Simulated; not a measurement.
# YbPd2Ga2, PBE: a self-consistent calculation at fixed positions

Program: an electronic-structure code (development build), plane waves with its own PAW datasets. The cell is a known structure type with other elements put in, then strained and with its atoms displaced. It was generated, and needn't be a real material.

## Input

Lengths are in Å, energies in eV and positions fractional. Keys for the starting density, mixing and convergence are left out.

```yaml
crystal:
  lattice:
    - [-0.00297, 4.253302, 0.002304]
    - [4.252356, -0.00297, -0.001485]
    - [2.126484, 2.122389, -5.125894]
  atoms:
    - { symbol: Yb, position: [0.024956, 0.003419, 0.957035] }
    - { symbol: Pd, position: [0.727155, 0.24449, 0.502025] }
    - { symbol: Pd, position: [0.233401, 0.736404, 0.513186] }
    - { symbol: Ga, position: [0.246202, 0.332318, 0.303841] }
    - { symbol: Ga, position: [0.686456, 0.704493, 0.728484] }
kpoints:
  mp_grid: { grid: [5, 5, 4], shift: [0.0, 0.0, 0.0] }
magnetization:
  spin_polarized: false
scf:
  occupations: { method: fermi_dirac }
  lower_state_search: "off"
hamiltonian:
  pseudopotentials: { kind: paw }
  xc: pbe
basis:
  ecutwfc: 420
```

## Result

- Free energy: -35307.7878 eV per cell, -7061.5576 eV per atom (its zero depends on the PAW datasets)
- Energy extrapolated to zero smearing: -35307.7141 eV per cell
- Valence electrons: 86
- k-points at the start of the run: 51
- Spin: not polarised

Electrons near each atom are the smooth valence density's integral over a sphere (radii in Å: Yb 1.40, Pd 1.40, Ga 1.40). The spheres may overlap, only waves up to 11 Å⁻¹ are summed, and the values aren't ionic charges.

| Atom | Electrons |
|---|---|
| Yb 1 | 21.99 |
| Pd 2 | 17.83 |
| Pd 3 | 17.63 |
| Ga 4 | 12.84 |
| Ga 5 | 12.75 |

Long-wave Fourier components of the smooth valence density, as its integral over the cell times exp(-iG·r), in electrons:

| h k l | d, Å | Re | Im |
|---|---|---|---|
| 0 0 1 | 5.126 | -16.1 | 7.51 |
| 1 0 0 | 3.930 | 14.3 | -3.80 |
| 0 1 1 | 3.929 | 1.69 | 8.21 |
| 1 0 1 | 3.927 | 1.43 | 0.17 |
| 0 1 0 | 3.927 | 10.0 | 0.51 |
| 1 -1 0 | 3.009 | 9.79 | 2.03 |
| 1 1 1 | 3.005 | 6.56 | -1.76 |
| 1 0 -1 | 2.666 | 29.6 | -1.18 |
| 0 1 2 | 2.665 | 26.5 | 3.45 |
| 0 1 -1 | 2.663 | 32.5 | -4.47 |
| 1 0 2 | 2.663 | 22.6 | 5.74 |
| 1 -1 -1 | 2.597 | 27.5 | -6.66 |
| 1 -1 1 | 2.594 | 34.8 | 2.21 |
| 1 1 0 | 2.593 | 21.0 | -0.22 |

This state isn't known to be the ground state.
